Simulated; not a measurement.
# Ba2O6NaBe, a composed functional: a self-consistent calculation at fixed positions

Program: an electronic-structure code (development build), plane waves with its own PAW datasets. The cell is a known structure type with other elements put in, then strained and with its atoms displaced. It was generated, and needn't be a real material.

## Input

Lengths are in Å, energies in eV and positions fractional. Keys for the starting density, mixing and convergence are left out.

```yaml
crystal:
  lattice:
    - [0.043163, 4.09067, 3.979057]
    - [4.212296, -0.038933, 4.061153]
    - [4.185911, 4.146381, -0.012548]
  atoms:
    - { symbol: Ba, position: [0.278401, 0.250738, 0.241461] }
    - { symbol: Ba, position: [0.777519, 0.742679, 0.734967] }
    - { symbol: O, position: [0.792887, 0.175148, 0.228943] }
    - { symbol: O, position: [0.191934, 0.762595, 0.232828] }
    - { symbol: O, position: [0.205741, 0.73806, 0.786474] }
    - { symbol: O, position: [0.783853, 0.24266, 0.751241] }
    - { symbol: O, position: [0.234194, 0.235608, 0.716648] }
    - { symbol: O, position: [0.771807, 0.752517, 0.243959] }
    - { symbol: Na, position: [0.516554, 0.511364, 0.492233] }
    - { symbol: Be, position: [0.009521, 0.999273, 0.993603] }
kpoints:
  mp_grid: { grid: [4, 4, 4], shift: [0.0, 0.5, 0.0] }
magnetization:
  spin_polarized: false
scf:
  occupations: { method: fermi_dirac }
  lower_state_search: "off"
hamiltonian:
  pseudopotentials: { kind: paw }
  xc:
    exchange: { pbe: { weight: 1.0, kappa: 1.099, mu: 0.1406 } }
    correlation: pbe
basis:
  ecutwfc: 420
```

## Result

- Free energy: -16678.4416 eV per cell, -1667.8442 eV per atom (its zero depends on the PAW datasets)
- Energy extrapolated to zero smearing: -16678.1787 eV per cell
- Valence electrons: 67
- k-points at the start of the run: 32
- Spin: not polarised

Electrons near each atom are the smooth valence density's integral over a sphere (radii in Å: Ba 1.40, O 0.95, Na 1.40, Be 1.31). The spheres may overlap, only waves up to 11 Å⁻¹ are summed, and the values aren't ionic charges.

| Atom | Electrons |
|---|---|
| Ba 1 | 7.38 |
| Ba 2 | 7.38 |
| O 3 | 5.46 |
| O 4 | 5.45 |
| O 5 | 5.44 |
| O 6 | 5.42 |
| O 7 | 5.43 |
| O 8 | 5.42 |
| Na 9 | 8.84 |
| Be 10 | 3.02 |

Long-wave Fourier components of the smooth valence density, as its integral over the cell times exp(-iG·r), in electrons:

| h k l | d, Å | Re | Im |
|---|---|---|---|
| 0 1 0 | 4.806 | -3.68 | 1.11 |
| 0 0 1 | 4.765 | -5.30 | -0.46 |
| 1 1 1 | 4.744 | 0.84 | 1.90 |
| 1 0 0 | 4.678 | 0.61 | 0.94 |
| 0 1 1 | 4.177 | 8.61 | -1.33 |
| 1 0 1 | 4.137 | 8.35 | 0.05 |
| 1 1 0 | 4.025 | 7.50 | 3.51 |
| 1 1 2 | 2.946 | 5.26 | -1.20 |
| 1 -1 0 | 2.933 | 6.52 | -0.69 |
| 1 2 1 | 2.923 | 6.48 | -6.43 |
| 0 1 -1 | 2.919 | 4.65 | 2.95 |
| 1 0 -1 | 2.874 | 5.20 | -1.58 |
| 2 1 1 | 2.852 | 5.94 | -3.50 |
| 0 2 1 | 2.522 | -7.36 | -1.03 |

This state isn't known to be the ground state.
